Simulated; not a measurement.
# SbO2La2, r2SCAN with spin-orbit coupling: a self-consistent calculation at fixed positions

Program: an electronic-structure code (development build), plane waves with its own PAW datasets. The cell is a known structure type with other elements put in, then strained and with its atoms displaced. It was generated, and needn't be a real material.

## Input

Lengths are in Å, energies in eV and positions fractional. Keys for the starting density, mixing and convergence are left out.

```yaml
crystal:
  lattice:
    - [-0.007265, 4.06068, 0.083016]
    - [3.945856, -0.007265, -0.046437]
    - [2.048565, 1.885, -6.73396]
  atoms:
    - { symbol: Sb, position: [0.043008, 0.97715, 0.99786] }
    - { symbol: O, position: [0.21509, 0.740968, 0.52751] }
    - { symbol: O, position: [0.717047, 0.278126, 0.4841] }
    - { symbol: La, position: [0.330753, 0.341401, 0.294677] }
    - { symbol: La, position: [0.690849, 0.673325, 0.674252] }
kpoints:
  mp_grid: { grid: [5, 5, 3], shift: [0.0, 0.0, 0.5] }
magnetization:
  noncollinear: true
  spin_orbit: true
scf:
  occupations: { method: fermi_dirac, width: 0.0413 }
hamiltonian:
  pseudopotentials: { kind: paw_fr }
  xc: r2scan
basis:
  ecutwfc: 500
```

## Result

- Free energy: -20135.6222 eV per cell, -4027.1244 eV per atom (its zero depends on the PAW datasets)
- Energy extrapolated to zero smearing: -20135.6160 eV per cell
- Valence electrons: 49
- k-points at the start of the run: 38
- Spin: spinor wavefunctions, with every site's spin moment under 0.01 μB

Electrons near each atom are the smooth valence density's integral over a sphere (radii in Å: Sb 1.40, O 0.95, La 1.40). The spheres may overlap, only waves up to 11 Å⁻¹ are summed, and the values aren't ionic charges.

| Atom | Electrons |
|---|---|
| Sb 1 | 13.16 |
| O 2 | 5.77 |
| O 3 | 5.74 |
| La 4 | 8.22 |
| La 5 | 8.39 |

Long-wave Fourier components of the smooth valence density, as its integral over the cell times exp(-iG·r), in electrons:

| h k l | d, Å | Re | Im |
|---|---|---|---|
| 0 0 1 | 6.747 | -4.51 | 0.01 |
| 1 0 0 | 3.931 | 5.62 | -2.53 |
| 1 0 1 | 3.842 | 3.93 | -2.78 |
| 0 1 1 | 3.811 | 3.41 | 1.30 |
| 0 1 0 | 3.763 | 3.70 | 1.90 |
| 0 0 2 | 3.373 | 12.3 | -1.84 |
| 1 0 -1 | 3.077 | 15.7 | -4.22 |
| 0 1 2 | 3.001 | 17.9 | 2.42 |
| 1 0 2 | 2.953 | 13.3 | -1.53 |
| 0 1 -1 | 2.932 | 18.5 | 0.01 |
| 1 -1 0 | 2.833 | 6.54 | -5.95 |
| 1 1 1 | 2.825 | 6.69 | -2.12 |
| 1 -1 -1 | 2.655 | 12.3 | -0.39 |
| 1 1 0 | 2.617 | 12.4 | 0.66 |

This state isn't known to be the ground state.
